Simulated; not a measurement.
# V2P2Na2O10, a composed functional: a self-consistent calculation at fixed positions

Program: an electronic-structure code (development build), plane waves with its own PAW datasets. The cell is strained, with displaced atoms. It was generated, and needn't be a real material.

## Input

Lengths are in Å, energies in eV and positions fractional. Keys for the starting density, mixing and convergence are left out.

```yaml
crystal:
  lattice:
    - [6.218241, -0.018188, -0.169184]
    - [-0.023577, 8.670284, -0.073955]
    - [-3.059026, -0.047834, 6.42986]
  atoms:
    - { symbol: V, position: [0.753466, 0.263567, 0.039943] }
    - { symbol: V, position: [0.259336, 0.780627, 0.975152] }
    - { symbol: P, position: [0.285085, 0.456064, 0.273882] }
    - { symbol: P, position: [0.776112, 0.942519, 0.74328] }
    - { symbol: Na, position: [0.220113, 0.407969, 0.714033] }
    - { symbol: Na, position: [0.756284, 0.899248, 0.303861] }
    - { symbol: O, position: [0.718102, 0.198115, 0.762137] }
    - { symbol: O, position: [0.267504, 0.667645, 0.293131] }
    - { symbol: O, position: [0.843797, 0.052489, 0.133366] }
    - { symbol: O, position: [0.149744, 0.578185, 0.869007] }
    - { symbol: O, position: [0.05984, 0.326418, 0.075932] }
    - { symbol: O, position: [0.939237, 0.824687, 0.944033] }
    - { symbol: O, position: [0.643261, 0.469813, 0.876813] }
    - { symbol: O, position: [0.3625, 0.952366, 0.156839] }
    - { symbol: O, position: [0.453816, 0.183067, 0.926148] }
    - { symbol: O, position: [0.594193, 0.684441, 0.114912] }
kpoints:
  mp_grid: { grid: [3, 2, 3], shift: [0.0, 0.0, 0.0] }
magnetization:
  spin_polarized: false
scf:
  occupations: { method: fermi_dirac, width: 0.1088 }
  lower_state_search: "off"
hamiltonian:
  pseudopotentials: { kind: paw }
  xc: { exchange: r2scan, correlation: pbe }
basis:
  ecutwfc: 500
```

## Result

- Free energy: -15996.8381 eV per cell, -999.8024 eV per atom (its zero depends on the PAW datasets)
- Energy extrapolated to zero smearing: -15996.6224 eV per cell
- Valence electrons: 114
- k-points at the start of the run: 10
- Spin: not polarised

Electrons near each atom are the smooth valence density's integral over a sphere (radii in Å: V 1.40, P 1.39, Na 1.40, O 0.95). The spheres may overlap, only waves up to 11 Å⁻¹ are summed, and the values aren't ionic charges.

| Atom | Electrons |
|---|---|
| V 1 | 12.97 |
| V 2 | 12.56 |
| P 3 | 4.46 |
| P 4 | 4.52 |
| Na 5 | 8.42 |
| Na 6 | 8.52 |
| O 7 | 5.42 |
| O 8 | 5.48 |
| O 9 | 5.50 |
| O 10 | 5.55 |
| O 11 | 5.64 |
| O 12 | 5.68 |
| O 13 | 5.35 |
| O 14 | 5.50 |
| O 15 | 5.50 |
| O 16 | 5.39 |

Long-wave Fourier components of the smooth valence density, as its integral over the cell times exp(-iG·r), in electrons:

| h k l | d, Å | Re | Im |
|---|---|---|---|
| 0 1 0 | 8.669 | 0.08 | 1.67 |
| 0 0 1 | 6.344 | 50.7 | -3.33 |
| 1 0 -1 | 5.628 | -2.48 | 0.42 |
| 1 0 0 | 5.542 | -1.17 | 1.93 |
| 0 1 -1 | 5.163 | -11.5 | 11.0 |
| 0 1 1 | 5.077 | 14.1 | -14.8 |
| 1 1 -1 | 4.726 | 30.3 | -5.09 |
| 1 -1 -1 | 4.715 | -31.0 | -5.36 |
| 1 -1 0 | 4.697 | -17.5 | 19.3 |
| 1 1 0 | 4.643 | 16.5 | 19.7 |
| 0 2 0 | 4.335 | -12.8 | 12.4 |
| 0 2 -1 | 3.609 | -19.1 | 1.05 |
| 0 2 1 | 3.550 | -18.6 | 1.04 |
| 1 0 -2 | 3.529 | -1.34 | 2.35 |

This state isn't known to be the ground state.
